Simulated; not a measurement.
# K4Te2Br12, LDA: a self-consistent calculation at fixed positions

Program: an electronic-structure code (development build), plane waves with its own PAW datasets. The cell is disordered. It was generated, and needn't be a real material.

## Input

Lengths are in Å, energies in eV and positions fractional. Keys for the starting density, mixing and convergence are left out.

```yaml
crystal:
  lattice:
    - [8.862818, -2.313213, -1.197786]
    - [-0.3238, 8.816276, 1.037913]
    - [0.593295, -1.650664, 7.947413]
  atoms:
    - { symbol: K, position: [0.215973, 0.59993, 0.838871] }
    - { symbol: K, position: [0.539735, 0.955356, 0.161706] }
    - { symbol: K, position: [0.654136, 0.093434, 0.698661] }
    - { symbol: K, position: [0.861922, 0.489147, 0.462702] }
    - { symbol: Te, position: [0.481691, 0.435211, 0.206015] }
    - { symbol: Te, position: [0.196111, 0.079558, 0.196957] }
    - { symbol: Br, position: [0.00475, 0.873483, 0.896967] }
    - { symbol: Br, position: [0.074272, 0.901425, 0.508497] }
    - { symbol: Br, position: [0.803114, 0.461852, 0.998878] }
    - { symbol: Br, position: [0.396517, 0.299007, 0.841355] }
    - { symbol: Br, position: [0.901714, 0.097584, 0.366789] }
    - { symbol: Br, position: [0.609365, 0.722623, 0.467995] }
    - { symbol: Br, position: [0.053596, 0.183464, 0.75908] }
    - { symbol: Br, position: [0.281354, 0.705567, 0.429112] }
    - { symbol: Br, position: [0.040972, 0.334995, 0.131636] }
    - { symbol: Br, position: [0.195291, 0.347359, 0.469754] }
    - { symbol: Br, position: [0.61067, 0.65178, 0.886271] }
    - { symbol: Br, position: [0.829081, 0.771216, 0.19415] }
kpoints:
  mp_grid: { grid: [2, 2, 3], shift: [0.0, 0.5, 0.5] }
magnetization:
  spin_polarized: false
scf:
  occupations: { method: methfessel_paxton, width: 0.1429 }
  lower_state_search: "off"
hamiltonian:
  pseudopotentials: { kind: paw }
  xc: lda
basis:
  ecutwfc: 420
```

## Result

- Free energy: -51970.8743 eV per cell, -2887.2708 eV per atom (its zero depends on the PAW datasets)
- Energy extrapolated to zero smearing: -51970.8739 eV per cell
- Valence electrons: 152
- k-points at the start of the run: 6
- Spin: not polarised

Electrons near each atom are the smooth valence density's integral over a sphere (radii in Å: K 1.40, Te 1.40, Br 1.40). The spheres may overlap, only waves up to 11 Å⁻¹ are summed, and the values aren't ionic charges.

| Atom | Electrons |
|---|---|
| K 1 | 7.78 |
| K 2 | 7.78 |
| K 3 | 7.77 |
| K 4 | 7.77 |
| Te 5 | 13.78 |
| Te 6 | 13.78 |
| Br 7 | 5.88 |
| Br 8 | 5.87 |
| Br 9 | 5.90 |
| Br 10 | 5.93 |
| Br 11 | 6.00 |
| Br 12 | 5.93 |
| Br 13 | 5.92 |
| Br 14 | 5.92 |
| Br 15 | 5.88 |
| Br 16 | 5.91 |
| Br 17 | 5.95 |
| Br 18 | 5.91 |

Long-wave Fourier components of the smooth valence density, as its integral over the cell times exp(-iG·r), in electrons:

| h k l | d, Å | Re | Im |
|---|---|---|---|
| 1 0 0 | 8.811 | 5.23 | -8.18 |
| 0 1 0 | 8.438 | -4.09 | -6.54 |
| 0 0 1 | 8.101 | 4.69 | -22.6 |
| 1 -1 0 | 7.285 | 26.7 | 1.50 |
| 0 1 -1 | 6.146 | 0.24 | -2.73 |
| 1 0 -1 | 6.069 | -3.18 | -5.58 |
| 1 0 1 | 5.864 | -12.0 | 3.34 |
| 0 1 1 | 5.582 | -6.68 | -6.60 |
| 1 -1 1 | 5.569 | 0.64 | -26.3 |
| 1 1 0 | 5.345 | 2.45 | -8.44 |
| 1 -1 -1 | 5.276 | 16.1 | 7.56 |
| 1 1 -1 | 4.639 | 12.5 | -2.54 |
| 2 -1 0 | 4.499 | -0.90 | -14.1 |
| 2 0 0 | 4.405 | 4.15 | -13.9 |

This state isn't known to be the ground state.
